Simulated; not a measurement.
# Si4Ho2, r2SCAN +U: a self-consistent calculation at fixed positions

Program: an electronic-structure code (development build), plane waves with its own PAW datasets. The cell matches entry 1538812 of the Crystallography Open Database, at 1.025 times its volume per atom.

## Input

Lengths are in Å, energies in eV and positions fractional. Keys for the starting density, mixing and convergence are left out.

```yaml
crystal:
  lattice:
    - [3.84776757, 0.0, 4.1411901]
    - [-1.92388379, 3.3322615, 0.0]
    - [3.84776757, 0.0, -4.1411901]
  atoms:
    - { symbol: Si, position: [0.41665, 0.6667, 0.91665] }
    - { symbol: Si, position: [0.91665, 0.6667, 0.41665] }
    - { symbol: Si, position: [0.0833, 0.3333, 0.5833] }
    - { symbol: Si, position: [0.5833, 0.3333, 0.0833] }
    - { symbol: Ho, position: [0.0, 0.0, 0.0], spin: 4.0 }
    - { symbol: Ho, position: [0.5, 0.0, 0.5], spin: -4.0 }
kpoints:
  mp_grid: { grid: [4, 5, 4], shift: [0.5, 0.5, 0.5] }
magnetization:
  spin_polarized: true
scf:
  occupations: { method: fermi_dirac, width: 0.0687 }
hamiltonian:
  pseudopotentials: { kind: paw }
  xc: r2scan
  hubbard:
    projectors: atomic
    sites: [{ species: Ho, l: f, u: 2.97, j: 0.87 }]
basis:
  ecutwfc: 500
```

## Result

- Free energy: -25225.0991 eV per cell, -4204.1832 eV per atom (its zero depends on the PAW datasets)
- Energy extrapolated to zero smearing: -25225.0738 eV per cell
- Valence electrons: 58
- k-points at the start of the run: 40 (the crystal's symmetry wasn't imposed)
- Spin: collinear
- Total spin moment of the cell: about 0.0 μB

Electrons near each atom are the smooth valence density's integral over a sphere (radii in Å: Si 1.40, Ho 1.40). The spheres may overlap, only waves up to 11 Å⁻¹ are summed, and the values aren't ionic charges. The spin moments are the program's own, from other spheres that don't overlap.

| Atom | Electrons | Spin moment, μB |
|---|---|---|
| Si 1 | 3.95 | 0.00 |
| Si 2 | 3.95 | 0.00 |
| Si 3 | 3.95 | 0.00 |
| Si 4 | 3.95 | 0.00 |
| Ho 5 | 18.87 | 4.04 |
| Ho 6 | 18.87 | -4.04 |

Long-wave Fourier components of the smooth valence density, as its integral over the cell times exp(-iG·r), in electrons:

| h k l | d, Å | Re | Im |
|---|---|---|---|
| 1 0 -1 | 4.141 | 23.8 | 0.00 |
| 1 -1 1 | 3.332 | 25.8 | 0.00 |
| 1 0 1 | 3.332 | 25.8 | 0.00 |
| 0 1 0 | 3.332 | 25.8 | 0.00 |
| 0 1 -2 | 2.596 | 25.2 | 0.00 |
| 2 -1 0 | 2.596 | 25.2 | 0.00 |
| 0 0 2 | 2.596 | 25.2 | 0.00 |
| 2 0 0 | 2.596 | 25.2 | 0.00 |
| 1 1 -1 | 2.596 | 25.2 | 0.00 |
| 1 -1 -1 | 2.596 | 25.2 | 0.00 |
| 2 0 -2 | 2.071 | 19.4 | 0.00 |
| 2 -1 2 | 1.924 | 17.3 | 0.00 |
| 1 -2 1 | 1.924 | 17.4 | 0.00 |
| 1 1 1 | 1.924 | 17.4 | 0.00 |

This state isn't known to be the ground state. An open f shell has many self-consistent states, and a run often ends in a higher one.
